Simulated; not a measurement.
# Os4P8, a composed functional: a self-consistent calculation at fixed positions

Program: an electronic-structure code (development build), plane waves with its own PAW datasets. The cell is a slab in vacuum. It was generated, and needn't be a real material.

## Input

Lengths are in Å, energies in eV and positions fractional. Keys for the starting density, mixing and convergence are left out.

```yaml
crystal:
  lattice:
    - [5.860761, 0.0, 0.0]
    - [0.049604, 5.862175, 0.0]
    - [0.0, 0.0, 21.21677613]
  atoms:
    - { symbol: Os, position: [0.996362, 0.960178, 0.42762663] }
    - { symbol: Os, position: [0.493963, 0.484582, 0.43220344] }
    - { symbol: Os, position: [0.966474, 0.473391, 0.56545066] }
    - { symbol: Os, position: [0.466423, 0.002536, 0.57087283] }
    - { symbol: P, position: [0.34461, 0.367104, 0.52069369] }
    - { symbol: P, position: [0.854089, 0.099432, 0.59937363] }
    - { symbol: P, position: [0.664702, 0.904251, 0.46722529] }
    - { symbol: P, position: [0.098962, 0.62123, 0.40395175] }
    - { symbol: P, position: [0.600972, 0.577841, 0.59914442] }
    - { symbol: P, position: [0.103117, 0.897151, 0.52574808] }
    - { symbol: P, position: [0.383319, 0.125394, 0.40062637] }
    - { symbol: P, position: [0.86103, 0.369773, 0.46491625] }
kpoints:
  mp_grid: { grid: [3, 3, 1], shift: [0.0, 0.0, 0.0] }
magnetization:
  spin_polarized: false
scf:
  occupations: { method: fermi_dirac, width: 0.0409 }
  lower_state_search: "off"
hamiltonian:
  pseudopotentials: { kind: paw }
  xc: { exchange: { rpw86: 0.87, slater: 0.13 }, correlation: pbesol }
efield:
  axis: 3
  dipole_correction: true
  amplitude: -0.288
basis:
  ecutwfc: 420
```

## Result

- Free energy: -51779.8540 eV per cell, -4314.9878 eV per atom (its zero depends on the PAW datasets)
- Energy extrapolated to zero smearing: -51779.8246 eV per cell
- Valence electrons: 104
- k-points at the start of the run: 5
- Spin: not polarised

Electrons near each atom are the smooth valence density's integral over a sphere (radii in Å: Os 1.40, P 1.39). The spheres may overlap, only waves up to 11 Å⁻¹ are summed, and the values aren't ionic charges.

| Atom | Electrons |
|---|---|
| Os 1 | 15.40 |
| Os 2 | 15.07 |
| Os 3 | 14.92 |
| Os 4 | 14.73 |
| P 5 | 4.90 |
| P 6 | 4.51 |
| P 7 | 4.84 |
| P 8 | 4.85 |
| P 9 | 4.36 |
| P 10 | 4.86 |
| P 11 | 4.48 |
| P 12 | 4.85 |

Long-wave Fourier components of the smooth valence density, as the integral over the cell of the density times exp(-iG·r), in electrons:

| h k l | d, Å | Re | Im |
|---|---|---|---|
| 0 0 1 | 21.217 | -92.5 | -0.82 |
| 0 0 2 | 10.608 | 62.4 | 1.48 |
| 0 0 3 | 7.072 | -24.7 | -1.78 |
| 0 1 0 | 5.862 | 0.46 | -2.10 |
| 1 0 0 | 5.861 | 0.91 | 1.07 |
| 0 1 1 | 5.651 | 1.78 | 2.17 |
| 0 1 -1 | 5.651 | -2.03 | 1.70 |
| 1 0 1 | 5.649 | -4.76 | -2.12 |
| 1 0 -1 | 5.649 | 2.76 | 0.32 |
| 0 0 4 | 5.304 | -9.01 | 1.56 |
| 0 1 2 | 5.131 | -4.03 | -1.97 |
| 0 1 -2 | 5.131 | 2.59 | -1.04 |
| 1 0 2 | 5.130 | 6.30 | 2.24 |
| 1 0 -2 | 5.130 | -3.94 | -1.28 |

This state isn't known to be the ground state.
